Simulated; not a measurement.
# S2PtRb2, PBE: a self-consistent calculation at fixed positions

Program: an electronic-structure code (development build), plane waves with its own PAW datasets. The cell is strained, with displaced atoms. It was generated, and needn't be a real material.

## Input

Lengths are in Å, energies in eV and positions fractional. Keys for the starting density, mixing and convergence are left out.

```yaml
crystal:
  lattice:
    - [-0.065503, -0.003584, 3.760957]
    - [4.979086, -3.727011, 1.79528]
    - [5.026471, 3.702615, -1.972893]
  atoms:
    - { symbol: S, position: [0.682525, 0.818282, 0.16967] }
    - { symbol: S, position: [0.384949, 0.161034, 0.821621] }
    - { symbol: Pt, position: [0.972564, 0.010425, 0.0181] }
    - { symbol: Rb, position: [0.525476, 0.667665, 0.725151] }
    - { symbol: Rb, position: [0.470139, 0.312052, 0.298269] }
kpoints:
  mp_grid: { grid: [5, 3, 3], shift: [0.5, 0.5, 0.0] }
magnetization:
  spin_polarized: false
scf:
  occupations: { method: fermi_dirac, width: 0.1048 }
  lower_state_search: "off"
hamiltonian:
  pseudopotentials: { kind: paw }
  xc: pbe
basis:
  ecutwfc: 420
```

## Result

- Free energy: -20864.6407 eV per cell, -4172.9281 eV per atom (its zero depends on the PAW datasets)
- Energy extrapolated to zero smearing: -20864.6404 eV per cell
- Valence electrons: 48
- k-points at the start of the run: 23
- Spin: not polarised

Electrons near each atom are the smooth valence density's integral over a sphere (radii in Å: S 1.32, Pt 1.40, Rb 1.40). The spheres may overlap, only waves up to 11 Å⁻¹ are summed, and the values aren't ionic charges.

| Atom | Electrons |
|---|---|
| S 1 | 5.65 |
| S 2 | 5.83 |
| Pt 3 | 17.57 |
| Rb 4 | 7.47 |
| Rb 5 | 7.47 |

Long-wave Fourier components of the smooth valence density, as the integral over the cell of the density times exp(-iG·r), in electrons:

| h k l | d, Å | Re | Im |
|---|---|---|---|
| 0 1 0 | 5.976 | 14.2 | -1.13 |
| 0 0 1 | 5.948 | 16.9 | -1.42 |
| 0 1 1 | 5.000 | 13.6 | -1.74 |
| 0 1 -1 | 3.713 | 18.7 | 1.84 |
| 1 0 -1 | 3.560 | 9.29 | 5.57 |
| 1 1 0 | 3.479 | 8.36 | 2.49 |
| 1 1 -1 | 3.357 | 0.33 | 1.49 |
| 1 0 0 | 3.351 | -1.18 | 2.67 |
| 0 2 1 | 3.047 | 20.6 | -1.80 |
| 0 1 2 | 3.036 | 19.3 | -3.37 |
| 0 2 0 | 2.988 | 2.66 | -2.43 |
| 0 0 2 | 2.974 | 0.05 | -1.47 |
| 1 -1 -1 | 2.828 | 12.0 | 4.52 |
| 1 0 -2 | 2.825 | 14.2 | 5.36 |

This state isn't known to be the ground state.
